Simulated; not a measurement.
# Ag2Be4Cu4Se2, r2SCAN: a self-consistent calculation at fixed positions

Program: an electronic-structure code (development build), plane waves with its own PAW datasets. The cell is a stack of two films. It was generated, and needn't be a real material.

## Input

Lengths are in Å, energies in eV and positions fractional. Keys for the starting density, mixing and convergence are left out.

```yaml
crystal:
  lattice:
    - [4.486003, 0.020272, 0.066305]
    - [2.260556, 3.873297, 0.039053]
    - [0.147155, 0.01512, 9.908418]
  atoms:
    - { symbol: Ag, position: [0.960532, 0.509781, 0.215032] }
    - { symbol: Ag, position: [0.30451, 0.740366, 0.31027] }
    - { symbol: Be, position: [0.466973, 0.891826, 0.076967] }
    - { symbol: Be, position: [0.59768, 0.074337, 0.266045] }
    - { symbol: Be, position: [0.471217, 0.456254, 0.086054] }
    - { symbol: Be, position: [0.961131, 0.937263, 0.091865] }
    - { symbol: Cu, position: [0.738006, 0.168241, 0.512199] }
    - { symbol: Cu, position: [0.002979, 0.504044, 0.752758] }
    - { symbol: Cu, position: [0.40678, 0.910604, 0.896325] }
    - { symbol: Cu, position: [0.399803, 0.900935, 0.628374] }
    - { symbol: Se, position: [0.698789, 0.192262, 0.73835] }
    - { symbol: Se, position: [0.005855, 0.476239, 0.482486] }
kpoints:
  mp_grid: { grid: [5, 5, 2], shift: [0.0, 0.5, 0.5] }
magnetization:
  spin_polarized: false
scf:
  occupations: { method: fermi_dirac }
  lower_state_search: "off"
hamiltonian:
  pseudopotentials: { kind: paw }
  xc: r2scan
basis:
  ecutwfc: 500
```

## Result

- Free energy: -53056.8928 eV per cell, -4421.4077 eV per atom (its zero depends on the PAW datasets)
- Energy extrapolated to zero smearing: -53056.8254 eV per cell
- Valence electrons: 154
- k-points at the start of the run: 25
- Spin: not polarised

Electrons near each atom are the smooth valence density's integral over a sphere (radii in Å: Ag 1.40, Be 1.31, Cu 1.40, Se 1.40). The spheres may overlap, only waves up to 11 Å⁻¹ are summed, and the values aren't ionic charges.

| Atom | Electrons |
|---|---|
| Ag 1 | 18.47 |
| Ag 2 | 18.30 |
| Be 3 | 2.75 |
| Be 4 | 1.99 |
| Be 5 | 1.99 |
| Be 6 | 2.04 |
| Cu 7 | 18.79 |
| Cu 8 | 18.43 |
| Cu 9 | 18.52 |
| Cu 10 | 18.38 |
| Se 11 | 15.20 |
| Se 12 | 15.17 |

Long-wave Fourier components of the smooth valence density, as its integral over the cell times exp(-iG·r), in electrons:

| h k l | d, Å | Re | Im |
|---|---|---|---|
| 0 0 1 | 9.905 | -30.8 | 18.8 |
| 0 0 2 | 4.953 | -22.2 | -0.61 |
| 1 1 0 | 3.894 | -16.9 | -19.5 |
| 1 0 0 | 3.863 | 4.53 | -1.00 |
| 0 1 0 | 3.863 | -3.40 | 6.66 |
| 1 1 1 | 3.658 | -6.10 | -18.8 |
| 1 0 1 | 3.629 | -17.0 | -25.5 |
| 0 1 1 | 3.603 | 17.1 | 33.4 |
| 0 1 -1 | 3.595 | -10.9 | -9.02 |
| 1 1 -1 | 3.591 | -16.0 | 2.61 |
| 1 0 -1 | 3.570 | 1.13 | 3.47 |
| 0 0 3 | 3.302 | -14.1 | 12.3 |
| 1 1 2 | 3.102 | 12.2 | 6.48 |
| 1 0 2 | 3.082 | 0.16 | 3.60 |

This state isn't known to be the ground state.
